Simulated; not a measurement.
# Cd2Cu2F8, PBE: a self-consistent calculation at fixed positions

Program: an electronic-structure code (development build), plane waves with its own PAW datasets. The cell matches entry 4030528 of the Crystallography Open Database, at 1.037 times its volume per atom.

## Input

Lengths are in Å, energies in eV and positions fractional. Keys for the starting density, mixing and convergence are left out.

```yaml
crystal:
  lattice:
    - [0.0, 5.393383, 0.0]
    - [5.393383, 0.0, 0.0]
    - [2.696692, 2.696692, -5.223322]
  atoms:
    - { symbol: Cd, position: [0.25, 0.25, 0.5] }
    - { symbol: Cd, position: [0.75, 0.75, 0.5] }
    - { symbol: Cu, position: [0.5, 0.0, 0.0] }
    - { symbol: Cu, position: [0.0, 0.5, 0.0] }
    - { symbol: F, position: [0.8101, 0.3101, 0.746] }
    - { symbol: F, position: [0.3101, 0.4439, 0.746] }
    - { symbol: F, position: [0.4439, 0.9439, 0.746] }
    - { symbol: F, position: [0.9439, 0.8101, 0.746] }
    - { symbol: F, position: [0.6899, 0.5561, 0.254] }
    - { symbol: F, position: [0.1899, 0.6899, 0.254] }
    - { symbol: F, position: [0.0561, 0.1899, 0.254] }
    - { symbol: F, position: [0.5561, 0.0561, 0.254] }
kpoints:
  mp_grid: { grid: [4, 4, 4], shift: [0.0, 0.0, 0.5] }
magnetization:
  spin_polarized: false
scf:
  occupations: { method: fermi_dirac }
  lower_state_search: "off"
hamiltonian:
  pseudopotentials: { kind: paw }
  xc: pbe
basis:
  ecutwfc: 420
```

## Result

- Free energy: -36225.6478 eV per cell, -3018.8040 eV per atom (its zero depends on the PAW datasets)
- Energy extrapolated to zero smearing: -36225.5227 eV per cell
- Valence electrons: 134
- k-points at the start of the run: 11
- Spin: not polarised

Electrons near each atom are the smooth valence density's integral over a sphere (radii in Å: Cd 1.40, Cu 1.40, F 0.96). The spheres may overlap, only waves up to 11 Å⁻¹ are summed, and the values aren't ionic charges.

| Atom | Electrons |
|---|---|
| Cd 1 | 18.53 |
| Cd 2 | 18.53 |
| Cu 3 | 18.83 |
| Cu 4 | 18.83 |
| F 5 | 6.69 |
| F 6 | 6.69 |
| F 7 | 6.69 |
| F 8 | 6.69 |
| F 9 | 6.69 |
| F 10 | 6.69 |
| F 11 | 6.69 |
| F 12 | 6.69 |

Long-wave Fourier components of the smooth valence density, as its integral over the cell times exp(-iG·r), in electrons:

| h k l | d, Å | Re | Im |
|---|---|---|---|
| 0 0 1 | 5.223 | -1.48 | 0.00 |
| 1 1 1 | 3.814 | -9.03 | 0.00 |
| 1 -1 0 | 3.814 | -9.03 | 0.00 |
| 1 1 0 | 3.080 | -56.3 | 0.00 |
| 1 1 2 | 3.080 | -56.3 | 0.00 |
| 1 -1 1 | 3.080 | -56.3 | 0.00 |
| 1 -1 -1 | 3.080 | -56.3 | 0.00 |
| 0 2 1 | 2.697 | 24.9 | 0.00 |
| 2 0 1 | 2.697 | 24.9 | 0.00 |
| 0 0 2 | 2.612 | 11.2 | 0.00 |
| 0 2 0 | 2.396 | 3.60 | 0.00 |
| 0 2 2 | 2.396 | 3.60 | 0.00 |
| 2 0 0 | 2.396 | 3.60 | 0.00 |
| 2 0 2 | 2.396 | 3.60 | 0.00 |

This state isn't known to be the ground state.
